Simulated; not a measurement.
# MgRh6P4, a composed functional: a self-consistent calculation at fixed positions

Program: an electronic-structure code (development build), plane waves with its own PAW datasets. The cell is a known structure type with other elements put in, at an estimated volume. It was generated, and needn't be a real material.

## Input

Lengths are in Å, energies in eV and positions fractional. Keys for the starting density, mixing and convergence are left out.

```yaml
crystal:
  lattice:
    - [3.501979, 6.065604, 0.0]
    - [-3.501979, 6.065604, 0.0]
    - [0.0, 0.0, 3.479342]
  atoms:
    - { symbol: Mg, position: [0.0, 0.0, 0.0] }
    - { symbol: Rh, position: [0.5346, 0.9308, 0.0] }
    - { symbol: Rh, position: [0.9308, 0.5346, 0.0] }
    - { symbol: Rh, position: [0.5346, 0.5346, 0.0] }
    - { symbol: Rh, position: [0.1939, 0.6122, 0.5] }
    - { symbol: Rh, position: [0.6122, 0.1939, 0.5] }
    - { symbol: Rh, position: [0.1939, 0.1939, 0.5] }
    - { symbol: P, position: [0.3333, 0.3334, 0.0] }
    - { symbol: P, position: [0.8133, 0.3734, 0.5] }
    - { symbol: P, position: [0.3734, 0.8133, 0.5] }
    - { symbol: P, position: [0.8133, 0.8133, 0.5] }
kpoints:
  mp_grid: { grid: [3, 3, 5], shift: [0.0, 0.0, 0.0] }
magnetization:
  spin_polarized: false
scf:
  occupations: { method: fermi_dirac, width: 0.0591 }
  lower_state_search: "off"
hamiltonian:
  pseudopotentials: { kind: paw }
  xc: { exchange: r2scan, correlation: pbe }
basis:
  ecutwfc: 500
```

## Result

- Free energy: -43460.5099 eV per cell, -3950.9554 eV per atom (its zero depends on the PAW datasets)
- Energy extrapolated to zero smearing: -43460.4833 eV per cell
- Valence electrons: 132
- k-points at the start of the run: 12
- Spin: not polarised

Electrons near each atom are the smooth valence density's integral over a sphere (radii in Å: Mg 1.40, Rh 1.40, P 1.39). The spheres may overlap, only waves up to 11 Å⁻¹ are summed, and the values aren't ionic charges.

| Atom | Electrons |
|---|---|
| Mg 1 | 8.92 |
| Rh 2 | 16.68 |
| Rh 3 | 16.68 |
| Rh 4 | 16.68 |
| Rh 5 | 16.73 |
| Rh 6 | 16.73 |
| Rh 7 | 16.73 |
| P 8 | 5.42 |
| P 9 | 5.24 |
| P 10 | 5.24 |
| P 11 | 5.24 |

Long-wave Fourier components of the smooth valence density, as its integral over the cell times exp(-iG·r), in electrons:

| h k l | d, Å | Re | Im |
|---|---|---|---|
| 0 1 0 | 6.066 | -9.54 | -4.61 |
| 1 0 0 | 6.066 | -9.53 | -4.61 |
| 1 1 0 | 6.066 | -9.53 | 4.61 |
| 1 -1 0 | 3.502 | -8.22 | 0.00 |
| 1 2 0 | 3.502 | -8.22 | 0.00 |
| 2 1 0 | 3.502 | -8.22 | 0.00 |
| 0 0 1 | 3.479 | 2.86 | 0.00 |
| 0 2 0 | 3.033 | 15.4 | -19.8 |
| 2 0 0 | 3.033 | 15.4 | -19.8 |
| 2 2 0 | 3.033 | 15.4 | 19.8 |
| 0 1 1 | 3.018 | -4.58 | 18.9 |
| 0 1 -1 | 3.018 | -4.58 | 18.9 |
| 1 0 1 | 3.018 | -4.58 | 18.9 |
| 1 0 -1 | 3.018 | -4.58 | 18.9 |

This state isn't known to be the ground state.
